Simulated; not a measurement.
# Ag4Pt4Ge4, r2SCAN: a self-consistent calculation at fixed positions

Program: an electronic-structure code (development build), plane waves with its own PAW datasets. The cell is a known structure type with other elements put in, then strained and with its atoms displaced. It was generated, and needn't be a real material.

## Input

Lengths are in Å, energies in eV and positions fractional. Keys for the starting density, mixing and convergence are left out.

```yaml
crystal:
  lattice:
    - [7.003364, -0.037524, -0.002538]
    - [-0.022407, 3.992032, -0.015545]
    - [-0.002902, -0.02977, 7.808012]
  atoms:
    - { symbol: Ag, position: [0.016864, 0.248608, 0.668639] }
    - { symbol: Ag, position: [0.47948, 0.76782, 0.180578] }
    - { symbol: Ag, position: [0.533793, 0.278324, 0.835847] }
    - { symbol: Ag, position: [0.003281, 0.771659, 0.324929] }
    - { symbol: Pt, position: [0.171982, 0.252535, 0.068044] }
    - { symbol: Pt, position: [0.353236, 0.739006, 0.575591] }
    - { symbol: Pt, position: [0.678067, 0.227711, 0.422639] }
    - { symbol: Pt, position: [0.843044, 0.787888, 0.927442] }
    - { symbol: Ge, position: [0.290713, 0.251088, 0.39393] }
    - { symbol: Ge, position: [0.207914, 0.748765, 0.885247] }
    - { symbol: Ge, position: [0.765727, 0.242996, 0.119442] }
    - { symbol: Ge, position: [0.742368, 0.778399, 0.602652] }
kpoints:
  mp_grid: { grid: [3, 5, 3], shift: [0.5, 0.5, 0.5] }
magnetization:
  spin_polarized: false
scf:
  occupations: { method: gaussian, width: 0.1322 }
  lower_state_search: "off"
hamiltonian:
  pseudopotentials: { kind: paw }
  xc: r2scan
basis:
  ecutwfc: 500
```

## Result

- Free energy: -97775.9539 eV per cell, -8147.9962 eV per atom (its zero depends on the PAW datasets)
- Energy extrapolated to zero smearing: -97775.9361 eV per cell
- Valence electrons: 204
- k-points at the start of the run: 23
- Spin: not polarised

Electrons near each atom are the smooth valence density's integral over a sphere (radii in Å: Ag 1.40, Pt 1.40, Ge 1.40). The spheres may overlap, only waves up to 11 Å⁻¹ are summed, and the values aren't ionic charges.

| Atom | Electrons |
|---|---|
| Ag 1 | 17.96 |
| Ag 2 | 17.96 |
| Ag 3 | 17.95 |
| Ag 4 | 17.96 |
| Pt 5 | 17.02 |
| Pt 6 | 17.02 |
| Pt 7 | 17.10 |
| Pt 8 | 17.04 |
| Ge 9 | 13.04 |
| Ge 10 | 13.08 |
| Ge 11 | 13.06 |
| Ge 12 | 13.10 |

Long-wave Fourier components of the smooth valence density, as its integral over the cell times exp(-iG·r), in electrons:

| h k l | d, Å | Re | Im |
|---|---|---|---|
| 0 0 1 | 7.808 | -0.87 | -1.43 |
| 1 0 0 | 7.003 | 0.90 | 0.89 |
| 1 0 -1 | 5.215 | 4.93 | -3.69 |
| 1 0 1 | 5.211 | 2.00 | 2.36 |
| 0 1 0 | 3.992 | 7.38 | -0.45 |
| 0 0 2 | 3.904 | 6.99 | 1.78 |
| 0 1 -1 | 3.565 | -1.42 | 3.14 |
| 0 1 1 | 3.543 | -0.60 | -5.27 |
| 2 0 0 | 3.502 | -7.76 | -1.48 |
| 1 -1 0 | 3.484 | 0.63 | 4.36 |
| 1 1 0 | 3.452 | 7.55 | 8.65 |
| 1 0 -2 | 3.411 | -1.64 | 0.09 |
| 1 0 2 | 3.409 | 2.00 | 0.51 |
| 2 0 -1 | 3.196 | -0.38 | -7.46 |

This state isn't known to be the ground state.
